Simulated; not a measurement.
# RuF3, PBE +U: a self-consistent calculation at fixed positions

Program: an electronic-structure code (development build), plane waves with its own PAW datasets. The cell is a known structure type with other elements put in, at an estimated volume. It was generated, and needn't be a real material.

## Input

Lengths are in Å, energies in eV and positions fractional. Keys for the starting density, mixing and convergence are left out.

```yaml
crystal:
  lattice:
    - [3.97743714, 0.0, 0.0]
    - [0.0, 3.97743714, 0.0]
    - [0.0, 0.0, 3.97743714]
  atoms:
    - { symbol: Ru, position: [0.0, 0.0, 0.0], spin: 5.0 }
    - { symbol: F, position: [0.5, 0.0, 0.0] }
    - { symbol: F, position: [0.0, 0.5, 0.0] }
    - { symbol: F, position: [0.0, 0.0, 0.5] }
kpoints:
  mp_grid: { grid: [5, 5, 5], shift: [0.0, 0.0, 0.0] }
magnetization:
  spin_polarized: true
scf:
  occupations: { method: fermi_dirac }
hamiltonian:
  pseudopotentials: { kind: paw }
  xc: pbe
  hubbard:
    projectors: all-electron-ortho-atomic
    sites: [{ species: Ru, l: d, u_eff: 2.28 }]
basis:
  ecutwfc: 420
```

## Result

- Free energy: -8299.7912 eV per cell, -2074.9478 eV per atom (its zero depends on the PAW datasets)
- Energy extrapolated to zero smearing: -8299.7759 eV per cell
- Valence electrons: 37
- k-points at the start of the run: 63 (the crystal's symmetry wasn't imposed)
- Spin: collinear
- Total spin moment of the cell: about 1.0 μB

Electrons near each atom are the smooth valence density's integral over a sphere (radii in Å: Ru 1.40, F 0.96). The spheres may overlap, only waves up to 11 Å⁻¹ are summed, and the values aren't ionic charges. The spin moments are the program's own, from other spheres that don't overlap.

| Atom | Electrons | Spin moment, μB |
|---|---|---|
| Ru 1 | 15.30 | 0.63 |
| F 2 | 6.75 | 0.05 |
| F 3 | 6.75 | 0.05 |
| F 4 | 6.75 | 0.05 |

Eigenvalues of the Hubbard occupation matrices (spin up; spin down):

- Ru 1 4d: 0.27 0.27 0.99 0.99 0.99; 0.25 0.25 0.25 0.96 0.96

Long-wave Fourier components of the smooth valence density, as its integral over the cell times exp(-iG·r), in electrons:

| h k l | d, Å | Re | Im |
|---|---|---|---|
| 0 0 1 | 3.977 | 17.5 | 0.00 |
| 0 1 0 | 3.977 | 17.5 | 0.00 |
| 1 0 0 | 3.977 | 17.5 | 0.00 |
| 0 1 1 | 2.812 | 3.70 | 0.00 |
| 0 1 -1 | 2.812 | 3.59 | 0.00 |
| 1 0 1 | 2.812 | 3.70 | 0.00 |
| 1 0 -1 | 2.812 | 3.58 | 0.00 |
| 1 1 0 | 2.812 | 3.70 | 0.00 |
| 1 -1 0 | 2.812 | 3.58 | 0.00 |
| 1 1 1 | 2.296 | -6.40 | 0.00 |
| 1 1 -1 | 2.296 | -6.45 | 0.00 |
| 1 -1 1 | 2.296 | -6.45 | 0.00 |
| 1 -1 -1 | 2.296 | -6.45 | 0.00 |
| 0 0 2 | 1.989 | 17.6 | 0.00 |

This state isn't known to be the ground state.
